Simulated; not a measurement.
# Nd2SO6, PBE: a self-consistent calculation at fixed positions

Program: an electronic-structure code (development build), plane waves with its own PAW datasets. The cell is strained, with displaced atoms. It was generated, and needn't be a real material.

## Input

Lengths are in Å, energies in eV and positions fractional. Keys for the starting density, mixing and convergence are left out.

```yaml
crystal:
  lattice:
    - [0.054932, 4.171375, -0.031372]
    - [4.09471, 0.053587, 0.010373]
    - [2.058017, 2.162061, -6.814041]
  atoms:
    - { symbol: Nd, position: [0.672411, 0.150761, 0.663059] }
    - { symbol: Nd, position: [0.375945, 0.819117, 0.32847] }
    - { symbol: S, position: [0.989182, 0.476098, 0.007743] }
    - { symbol: O, position: [0.2959, 0.390771, 0.884189] }
    - { symbol: O, position: [0.85231, 0.705265, 0.894859] }
    - { symbol: O, position: [0.736749, 0.258403, 0.113956] }
    - { symbol: O, position: [0.188177, 0.61078, 0.117973] }
    - { symbol: O, position: [0.224021, 0.244749, 0.510683] }
    - { symbol: O, position: [0.759561, 0.75288, 0.493553] }
kpoints:
  mp_grid: { grid: [5, 5, 3], shift: [0.0, 0.5, 0.5] }
magnetization:
  spin_polarized: false
scf:
  occupations: { method: fermi_dirac }
  lower_state_search: "off"
hamiltonian:
  pseudopotentials: { kind: paw }
  xc: pbe
basis:
  ecutwfc: 420
```

## Result

- Free energy: -18969.2092 eV per cell, -2107.6899 eV per atom (its zero depends on the PAW datasets)
- Energy extrapolated to zero smearing: -18968.6014 eV per cell
- Valence electrons: 70
- k-points at the start of the run: 38
- Spin: not polarised

Electrons near each atom are the smooth valence density's integral over a sphere (radii in Å: Nd 1.40, S 1.32, O 0.95). The spheres may overlap, only waves up to 11 Å⁻¹ are summed, and the values aren't ionic charges.

| Atom | Electrons |
|---|---|
| Nd 1 | 11.63 |
| Nd 2 | 11.63 |
| S 3 | 12.21 |
| O 4 | 6.08 |
| O 5 | 6.26 |
| O 6 | 6.30 |
| O 7 | 5.93 |
| O 8 | 5.68 |
| O 9 | 5.69 |

Long-wave Fourier components of the smooth valence density, as its integral over the cell times exp(-iG·r), in electrons:

| h k l | d, Å | Re | Im |
|---|---|---|---|
| 0 0 1 | 6.803 | -1.05 | -0.67 |
| 1 0 1 | 4.004 | -0.85 | 0.65 |
| 1 0 0 | 3.970 | -2.63 | 1.30 |
| 0 1 0 | 3.926 | -3.93 | 0.23 |
| 0 1 1 | 3.914 | -3.61 | 0.08 |
| 0 0 2 | 3.401 | 7.72 | -1.01 |
| 1 0 2 | 3.093 | 17.7 | -0.69 |
| 1 0 -1 | 3.047 | 15.3 | -2.15 |
| 0 1 -1 | 3.047 | -21.1 | -0.73 |
| 0 1 2 | 3.031 | -20.3 | -2.71 |
| 1 1 1 | 2.960 | -6.96 | 0.42 |
| 1 -1 0 | 2.884 | -7.24 | 3.99 |
| 1 1 2 | 2.721 | -5.14 | -10.5 |
| 1 1 0 | 2.708 | -5.86 | 8.45 |

This state isn't known to be the ground state.
